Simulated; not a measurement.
# SbAgRb2Br6, a composed functional: a self-consistent calculation at fixed positions

Program: an electronic-structure code (development build), plane waves with its own PAW datasets. The cell is a known structure type with other elements put in, at an estimated volume. It was generated, and needn't be a real material.

## Input

Lengths are in Å, energies in eV and positions fractional. Keys for the starting density, mixing and convergence are left out.

```yaml
crystal:
  lattice:
    - [0.0, 5.580111, 5.580111]
    - [5.580111, 0.0, 5.580111]
    - [5.580111, 5.580111, 0.0]
  atoms:
    - { symbol: Sb, position: [0.0, 0.0, 0.0] }
    - { symbol: Ag, position: [0.5, 0.5, 0.5] }
    - { symbol: Rb, position: [0.25, 0.25, 0.25] }
    - { symbol: Rb, position: [0.75, 0.75, 0.75] }
    - { symbol: Br, position: [0.25055, 0.74945, 0.25055] }
    - { symbol: Br, position: [0.25055, 0.74945, 0.74945] }
    - { symbol: Br, position: [0.74945, 0.25055, 0.74945] }
    - { symbol: Br, position: [0.74945, 0.25055, 0.25055] }
    - { symbol: Br, position: [0.25055, 0.25055, 0.74945] }
    - { symbol: Br, position: [0.74945, 0.74945, 0.25055] }
kpoints:
  mp_grid: { grid: [3, 3, 3], shift: [0.0, 0.0, 0.0] }
magnetization:
  spin_polarized: false
scf:
  occupations: { method: fermi_dirac, width: 0.0228 }
  lower_state_search: "off"
hamiltonian:
  pseudopotentials: { kind: paw }
  xc: { exchange: r2scan, correlation: pbesol }
basis:
  ecutwfc: 500
```

## Result

- Free energy: -37496.8846 eV per cell, -3749.6885 eV per atom (its zero depends on the PAW datasets)
- Energy extrapolated to zero smearing: -37496.8846 eV per cell
- Valence electrons: 94
- k-points at the start of the run: 4
- Spin: not polarised

Electrons near each atom are the smooth valence density's integral over a sphere (radii in Å: Sb 1.40, Ag 1.40, Rb 1.40, Br 1.40). The spheres may overlap, only waves up to 11 Å⁻¹ are summed, and the values aren't ionic charges.

| Atom | Electrons |
|---|---|
| Sb 1 | 12.75 |
| Ag 2 | 17.91 |
| Rb 3 | 7.43 |
| Rb 4 | 7.43 |
| Br 5 | 6.13 |
| Br 6 | 6.13 |
| Br 7 | 6.13 |
| Br 8 | 6.13 |
| Br 9 | 6.13 |
| Br 10 | 6.13 |

Long-wave Fourier components of the smooth valence density, as its integral over the cell times exp(-iG·r), in electrons:

| h k l | d, Å | Re | Im |
|---|---|---|---|
| 0 0 1 | 6.443 | -4.44 | 0.00 |
| 0 1 0 | 6.443 | -4.44 | 0.00 |
| 1 0 0 | 6.443 | -4.44 | 0.00 |
| 1 1 1 | 6.443 | -4.44 | 0.00 |
| 0 1 1 | 5.580 | 26.3 | 0.00 |
| 1 0 1 | 5.580 | 26.3 | 0.00 |
| 1 1 0 | 5.580 | 26.3 | 0.00 |
| 0 1 -1 | 3.946 | 27.6 | 0.00 |
| 1 0 -1 | 3.946 | 27.6 | 0.00 |
| 1 1 2 | 3.946 | 27.6 | 0.00 |
| 1 2 1 | 3.946 | 27.6 | 0.00 |
| 1 -1 0 | 3.946 | 27.6 | 0.00 |
| 2 1 1 | 3.946 | 27.6 | 0.00 |
| 0 1 2 | 3.365 | -4.10 | 0.00 |

This state isn't known to be the ground state.
